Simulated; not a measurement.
# H4I6O2K2, PBE: a self-consistent calculation at fixed positions

Program: an electronic-structure code (development build), plane waves with its own PAW datasets. The cell is strained, with displaced atoms. It was generated, and needn't be a real material.

## Input

Lengths are in Å, energies in eV and positions fractional. Keys for the starting density, mixing and convergence are left out.

```yaml
crystal:
  lattice:
    - [4.628111, 0.016389, -0.006507]
    - [0.035571, 10.10294, 0.012247]
    - [0.304116, 0.011659, 8.667863]
  atoms:
    - { symbol: H, position: [0.387726, 0.792636, 0.370083] }
    - { symbol: H, position: [0.886996, 0.208409, 0.871047] }
    - { symbol: H, position: [0.378373, 0.649526, 0.340202] }
    - { symbol: H, position: [0.881108, 0.349579, 0.838072] }
    - { symbol: I, position: [0.38676, 0.030694, 0.000873] }
    - { symbol: I, position: [0.894968, 0.970065, 0.502183] }
    - { symbol: O, position: [0.398204, 0.735131, 0.294833] }
    - { symbol: O, position: [0.892731, 0.264794, 0.790684] }
    - { symbol: I, position: [0.928333, 0.456044, 0.405056] }
    - { symbol: I, position: [0.424926, 0.544081, 0.90247] }
    - { symbol: K, position: [0.904325, 0.761934, 0.12194] }
    - { symbol: K, position: [0.403572, 0.234769, 0.622563] }
    - { symbol: I, position: [0.159338, 0.241625, 0.205744] }
    - { symbol: I, position: [0.663497, 0.759709, 0.703197] }
kpoints:
  mp_grid: { grid: [4, 2, 2], shift: [0.5, 0.0, 0.5] }
magnetization:
  spin_polarized: false
scf:
  occupations: { method: fermi_dirac }
  lower_state_search: "off"
hamiltonian:
  pseudopotentials: { kind: paw }
  xc: pbe
basis:
  ecutwfc: 420
```

## Result

- Free energy: -49358.1632 eV per cell, -3525.5831 eV per atom (its zero depends on the PAW datasets)
- Energy extrapolated to zero smearing: -49358.1631 eV per cell
- Valence electrons: 136
- k-points at the start of the run: 8
- Spin: not polarised

Electrons near each atom are the smooth valence density's integral over a sphere (radii in Å: H 0.66, I 1.40, O 0.95, K 1.40). The spheres may overlap, only waves up to 11 Å⁻¹ are summed, and the values aren't ionic charges.

| Atom | Electrons |
|---|---|
| H 1 | 1.33 |
| H 2 | 1.25 |
| H 3 | 1.08 |
| H 4 | 1.09 |
| I 5 | 15.07 |
| I 6 | 15.07 |
| O 7 | 6.10 |
| O 8 | 6.07 |
| I 9 | 15.06 |
| I 10 | 15.06 |
| K 11 | 7.81 |
| K 12 | 7.81 |
| I 13 | 14.99 |
| I 14 | 14.99 |

Long-wave Fourier components of the smooth valence density, as its integral over the cell times exp(-iG·r), in electrons:

| h k l | d, Å | Re | Im |
|---|---|---|---|
| 0 1 0 | 10.103 | 2.20 | -0.06 |
| 0 0 1 | 8.668 | -0.51 | 0.34 |
| 0 1 1 | 6.587 | -9.59 | -1.08 |
| 0 1 -1 | 6.571 | 9.55 | -1.38 |
| 0 2 0 | 5.051 | -4.34 | -0.20 |
| 1 0 0 | 4.625 | 0.76 | -0.49 |
| 0 2 1 | 4.369 | 4.04 | -19.1 |
| 0 2 -1 | 4.360 | -3.80 | -19.7 |
| 0 0 2 | 4.334 | 3.95 | 4.73 |
| 1 1 0 | 4.217 | -20.5 | -15.6 |
| 1 -1 0 | 4.194 | 20.8 | 15.1 |
| 1 0 1 | 4.139 | -40.3 | -46.4 |
| 1 0 -1 | 4.025 | -6.78 | -0.33 |
| 0 1 2 | 3.987 | 15.9 | -25.1 |

This state isn't known to be the ground state.
